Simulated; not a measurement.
# Ga2Pt2Mn2, PBE: a self-consistent calculation at fixed positions

Program: an electronic-structure code (development build), plane waves with its own PAW datasets. The cell is strained, with displaced atoms. It was generated, and needn't be a real material.

## Input

Lengths are in Å, energies in eV and positions fractional. Keys for the starting density, mixing and convergence are left out.

```yaml
crystal:
  lattice:
    - [4.23843, -0.067181, -0.007523]
    - [-2.177396, 3.803443, 0.033644]
    - [-0.009692, 0.044455, 5.610964]
  atoms:
    - { symbol: Ga, position: [0.308676, 0.647566, 0.732844] }
    - { symbol: Ga, position: [0.683157, 0.380757, 0.230462] }
    - { symbol: Pt, position: [0.357564, 0.687224, 0.242973] }
    - { symbol: Pt, position: [0.700883, 0.336702, 0.743482] }
    - { symbol: Mn, position: [0.978005, 0.974755, 0.002536], spin: 4.5 }
    - { symbol: Mn, position: [0.966425, 0.969472, 0.467552], spin: 4.5 }
kpoints:
  mp_grid: { grid: [5, 5, 3], shift: [0.0, 0.5, 0.5] }
magnetization:
  spin_polarized: true
scf:
  occupations: { method: gaussian, width: 0.012 }
hamiltonian:
  pseudopotentials: { kind: paw }
  xc: pbe
basis:
  ecutwfc: 420
```

## Result

- Free energy: -40411.4665 eV per cell, -6735.2444 eV per atom (its zero depends on the PAW datasets)
- Energy extrapolated to zero smearing: -40411.4664 eV per cell
- Valence electrons: 92
- k-points at the start of the run: 38
- Spin: collinear
- Total spin moment of the cell: about 0.0 μB

Electrons near each atom are the smooth valence density's integral over a sphere (radii in Å: Ga 1.40, Pt 1.40, Mn 1.40). The spheres may overlap, only waves up to 11 Å⁻¹ are summed, and the values aren't ionic charges. The spin moments are the program's own, from other spheres that don't overlap.

| Atom | Electrons | Spin moment, μB |
|---|---|---|
| Ga 1 | 12.54 | 0.00 |
| Ga 2 | 12.52 | 0.00 |
| Pt 3 | 17.24 | -0.02 |
| Pt 4 | 17.22 | 0.01 |
| Mn 5 | 14.29 | 3.50 |
| Mn 6 | 14.29 | -3.51 |

Long-wave Fourier components of the smooth valence density, as the integral over the cell of the density times exp(-iG·r), in electrons:

| h k l | d, Å | Re | Im |
|---|---|---|---|
| 0 0 1 | 5.610 | 0.49 | -2.88 |
| 0 1 0 | 3.768 | -2.22 | 6.19 |
| 1 -1 0 | 3.744 | -0.03 | 0.60 |
| 1 0 0 | 3.645 | 3.20 | 6.04 |
| 0 1 1 | 3.151 | 7.01 | -3.66 |
| 1 -1 -1 | 3.129 | -1.44 | 4.74 |
| 0 1 -1 | 3.106 | -6.67 | 1.58 |
| 1 -1 1 | 3.099 | 2.25 | -7.82 |
| 1 0 1 | 3.063 | -1.80 | 2.20 |
| 1 0 -1 | 3.050 | 1.92 | -1.33 |
| 0 0 2 | 2.805 | -18.3 | -2.11 |
| 0 1 2 | 2.267 | 32.3 | 7.30 |
| 1 -1 -2 | 2.256 | 31.4 | -5.55 |
| 1 -1 2 | 2.233 | 30.4 | 4.91 |

This state isn't known to be the ground state.
